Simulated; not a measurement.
# S2Sb2, a composed functional: a self-consistent calculation at fixed positions

Program: an electronic-structure code (development build), plane waves with its own PAW datasets. The cell is a known structure type with other elements put in, then strained and with its atoms displaced. It was generated, and needn't be a real material.

## Input

Lengths are in Å, energies in eV and positions fractional. Keys for the starting density, mixing and convergence are left out.

```yaml
crystal:
  lattice:
    - [1.991341, 3.340163, 0.10017]
    - [-2.001372, 3.345954, 0.077487]
    - [0.032176, 0.1455, 5.74317]
  atoms:
    - { symbol: S, position: [0.005845, 0.991431, 0.994755] }
    - { symbol: S, position: [0.024226, 0.982914, 0.503813] }
    - { symbol: Sb, position: [0.34119, 0.331513, 0.251783] }
    - { symbol: Sb, position: [0.675225, 0.66131, 0.756513] }
kpoints:
  mp_grid: { grid: [5, 5, 3], shift: [0.0, 0.5, 0.5] }
magnetization:
  spin_polarized: false
scf:
  occupations: { method: fermi_dirac }
  lower_state_search: "off"
hamiltonian:
  pseudopotentials: { kind: paw }
  xc: { exchange: { pbe: 0.35, slater: 0.65 }, correlation: lyp }
basis:
  ecutwfc: 420
```

## Result

- Free energy: -14432.7263 eV per cell, -3608.1816 eV per atom (its zero depends on the PAW datasets)
- Energy extrapolated to zero smearing: -14432.6893 eV per cell
- Valence electrons: 42
- k-points at the start of the run: 38
- Spin: not polarised

Electrons near each atom are the smooth valence density's integral over a sphere (radii in Å: S 1.32, Sb 1.40). The spheres may overlap, only waves up to 11 Å⁻¹ are summed, and the values aren't ionic charges.

| Atom | Electrons |
|---|---|
| S 1 | 5.47 |
| S 2 | 5.46 |
| Sb 3 | 13.13 |
| Sb 4 | 13.16 |

Long-wave Fourier components of the smooth valence density, as its integral over the cell times exp(-iG·r), in electrons:

| h k l | d, Å | Re | Im |
|---|---|---|---|
| 0 0 1 | 5.737 | 0.37 | 0.26 |
| 0 1 0 | 3.432 | -3.60 | 0.28 |
| 1 0 0 | 3.422 | -3.37 | -0.10 |
| 1 1 0 | 3.340 | -3.25 | 0.19 |
| 1 0 1 | 2.987 | -15.3 | 1.64 |
| 0 1 1 | 2.967 | -15.2 | 0.06 |
| 1 1 1 | 2.954 | 15.1 | -0.53 |
| 0 1 -1 | 2.924 | 14.8 | 0.45 |
| 1 0 -1 | 2.893 | 14.8 | -0.24 |
| 0 0 2 | 2.869 | -12.2 | 0.92 |
| 1 1 -1 | 2.823 | -14.8 | 0.06 |
| 1 0 2 | 2.239 | 8.77 | -0.89 |
| 1 1 2 | 2.234 | 9.38 | -0.56 |
| 0 1 2 | 2.220 | 8.83 | 0.04 |

This state isn't known to be the ground state.
